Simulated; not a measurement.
# Au8P12, PBE: a self-consistent calculation at fixed positions

Program: an electronic-structure code (development build), plane waves with its own PAW datasets. The cell is a slab in vacuum. It was generated, and needn't be a real material.

## Input

Lengths are in Å, energies in eV and positions fractional. Keys for the starting density, mixing and convergence are left out.

```yaml
crystal:
  lattice:
    - [5.826283, 0.0, 0.0]
    - [-2.936127, 7.417755, 0.0]
    - [0.0, 0.0, 23.76226283]
  atoms:
    - { symbol: Au, position: [0.125008, 0.81766, 0.47095132] }
    - { symbol: Au, position: [0.387418, 0.834173, 0.66161933] }
    - { symbol: Au, position: [0.308877, 0.230936, 0.47865281] }
    - { symbol: Au, position: [0.588989, 0.242923, 0.66464779] }
    - { symbol: Au, position: [0.102481, 0.507259, 0.38338307] }
    - { symbol: Au, position: [0.363206, 0.530464, 0.57996408] }
    - { symbol: Au, position: [0.587387, 0.533866, 0.39370662] }
    - { symbol: Au, position: [0.876454, 0.55577, 0.57209877] }
    - { symbol: P, position: [0.79889, 0.995056, 0.39115786] }
    - { symbol: P, position: [0.046113, 0.031432, 0.58392931] }
    - { symbol: P, position: [0.430715, 0.018593, 0.388572] }
    - { symbol: P, position: [0.669985, 0.027276, 0.56602647] }
    - { symbol: P, position: [0.993657, 0.265094, 0.4518981] }
    - { symbol: P, position: [0.192464, 0.283944, 0.62746725] }
    - { symbol: P, position: [0.485599, 0.228098, 0.33535222] }
    - { symbol: P, position: [0.732038, 0.263472, 0.51252701] }
    - { symbol: P, position: [0.250278, 0.766349, 0.3365569] }
    - { symbol: P, position: [0.448207, 0.768307, 0.51752768] }
    - { symbol: P, position: [0.712429, 0.749763, 0.45034314] }
    - { symbol: P, position: [0.973923, 0.770446, 0.62667167] }
kpoints:
  mp_grid: { grid: [4, 3, 1], shift: [0.0, 0.0, 0.0] }
magnetization:
  spin_polarized: false
scf:
  occupations: { method: fermi_dirac }
hamiltonian:
  pseudopotentials: { kind: paw }
  xc: pbe
basis:
  ecutwfc: 420
```

## Result

- Free energy: -114255.4988 eV per cell, -5712.7749 eV per atom (its zero depends on the PAW datasets)
- Energy extrapolated to zero smearing: -114255.3231 eV per cell
- Valence electrons: 212
- k-points at the start of the run: 7
- Spin: not polarised

Electrons near each atom are the smooth valence density's integral over a sphere (radii in Å: Au 1.40, P 1.39). The spheres may overlap, only waves up to 11 Å⁻¹ are summed, and the values aren't ionic charges.

| Atom | Electrons |
|---|---|
| Au 1 | 17.98 |
| Au 2 | 17.71 |
| Au 3 | 18.11 |
| Au 4 | 17.62 |
| Au 5 | 17.96 |
| Au 6 | 18.09 |
| Au 7 | 18.00 |
| Au 8 | 18.07 |
| P 9 | 4.44 |
| P 10 | 4.79 |
| P 11 | 4.95 |
| P 12 | 4.71 |
| P 13 | 5.41 |
| P 14 | 4.83 |
| P 15 | 4.45 |
| P 16 | 4.89 |
| P 17 | 4.50 |
| P 18 | 4.91 |
| P 19 | 5.33 |
| P 20 | 5.13 |

Long-wave Fourier components of the smooth valence density, as the integral over the cell of the density times exp(-iG·r), in electrons:

| h k l | d, Å | Re | Im |
|---|---|---|---|
| 0 0 1 | 23.762 | -166 | 14.0 |
| 0 0 2 | 11.881 | 64.5 | -10.8 |
| 0 0 3 | 7.921 | 21.1 | -7.31 |
| 0 1 0 | 7.418 | -32.1 | 8.09 |
| 0 1 1 | 7.081 | 29.7 | 3.03 |
| 0 1 -1 | 7.081 | 26.2 | -18.3 |
| 0 1 2 | 6.292 | -15.1 | -4.08 |
| 0 1 -2 | 6.292 | -14.3 | 14.3 |
| 0 0 4 | 5.941 | -46.0 | 20.8 |
| 1 -1 0 | 5.429 | -15.1 | -22.2 |
| 1 0 0 | 5.417 | -20.5 | -27.4 |
| 0 1 3 | 5.414 | -10.7 | -5.31 |
| 0 1 -3 | 5.414 | -4.02 | 6.54 |
| 1 -1 1 | 5.292 | 7.23 | 3.03 |

This state isn't known to be the ground state.
